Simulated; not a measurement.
# O2KLa, PBE: a self-consistent calculation at fixed positions

Program: an electronic-structure code (development build), plane waves with its own PAW datasets. The cell is a known structure type with other elements put in, at an estimated volume. It was generated, and needn't be a real material.

## Input

Lengths are in Å, energies in eV and positions fractional. Keys for the starting density, mixing and convergence are left out.

```yaml
crystal:
  lattice:
    - [1.798128, 3.114447, 0.0]
    - [-1.798128, 3.114447, 0.0]
    - [0.0, -2.076295, 6.518945]
  atoms:
    - { symbol: O, position: [0.22, 0.22, 0.66], spin: 0.25 }
    - { symbol: O, position: [0.78, 0.78, 0.34], spin: 0.25 }
    - { symbol: K, position: [0.0, 0.0, 0.0], spin: 0.25 }
    - { symbol: La, position: [0.5, 0.5, 0.5], spin: 0.25 }
kpoints:
  mp_grid: { grid: [6, 6, 3], shift: [0.5, 0.5, 0.5] }
magnetization:
  spin_polarized: true
scf:
  occupations: { method: fermi_dirac, width: 0.0225 }
hamiltonian:
  pseudopotentials: { kind: paw }
  xc: pbe
basis:
  ecutwfc: 420
total_charge: -1.0
```

## Result

- Free energy: -8916.3827 eV per cell, -2229.0957 eV per atom (its zero depends on the PAW datasets)
- Energy extrapolated to zero smearing: -8916.3816 eV per cell
- Valence electrons: 33
- k-points at the start of the run: 33
- Spin: collinear
- Total spin moment of the cell: about 0.8 μB

Electrons near each atom are the smooth valence density's integral over a sphere (radii in Å: O 0.95, K 1.40, La 1.40). The spheres may overlap, only waves up to 11 Å⁻¹ are summed, and the values aren't ionic charges. The spin moments are the program's own, from other spheres that don't overlap.

| Atom | Electrons | Spin moment, μB |
|---|---|---|
| O 1 | 5.74 | 0.02 |
| O 2 | 5.74 | 0.02 |
| K 3 | 8.00 | 0.14 |
| La 4 | 8.70 | 0.05 |

Long-wave Fourier components of the smooth valence density, as its integral over the cell times exp(-iG·r), in electrons:

| h k l | d, Å | Re | Im |
|---|---|---|---|
| 0 0 1 | 6.519 | -7.09 | 0.00 |
| 0 0 2 | 3.260 | 6.08 | 0.00 |
| 1 1 -1 | 3.076 | 2.49 | 0.00 |
| 0 1 0 | 3.076 | 2.50 | 0.00 |
| 1 0 0 | 3.076 | 2.50 | 0.00 |
| 0 1 -1 | 2.968 | 0.56 | 0.00 |
| 1 1 0 | 2.968 | 0.55 | 0.00 |
| 1 0 -1 | 2.968 | 0.56 | 0.00 |
| 0 1 1 | 2.627 | 13.7 | 0.00 |
| 1 1 -2 | 2.627 | 13.6 | 0.00 |
| 1 0 1 | 2.627 | 13.7 | 0.00 |
| 0 1 -2 | 2.436 | 7.61 | 0.00 |
| 1 1 1 | 2.436 | 7.60 | 0.00 |
| 1 0 -2 | 2.436 | 7.61 | 0.00 |

This state isn't known to be the ground state.
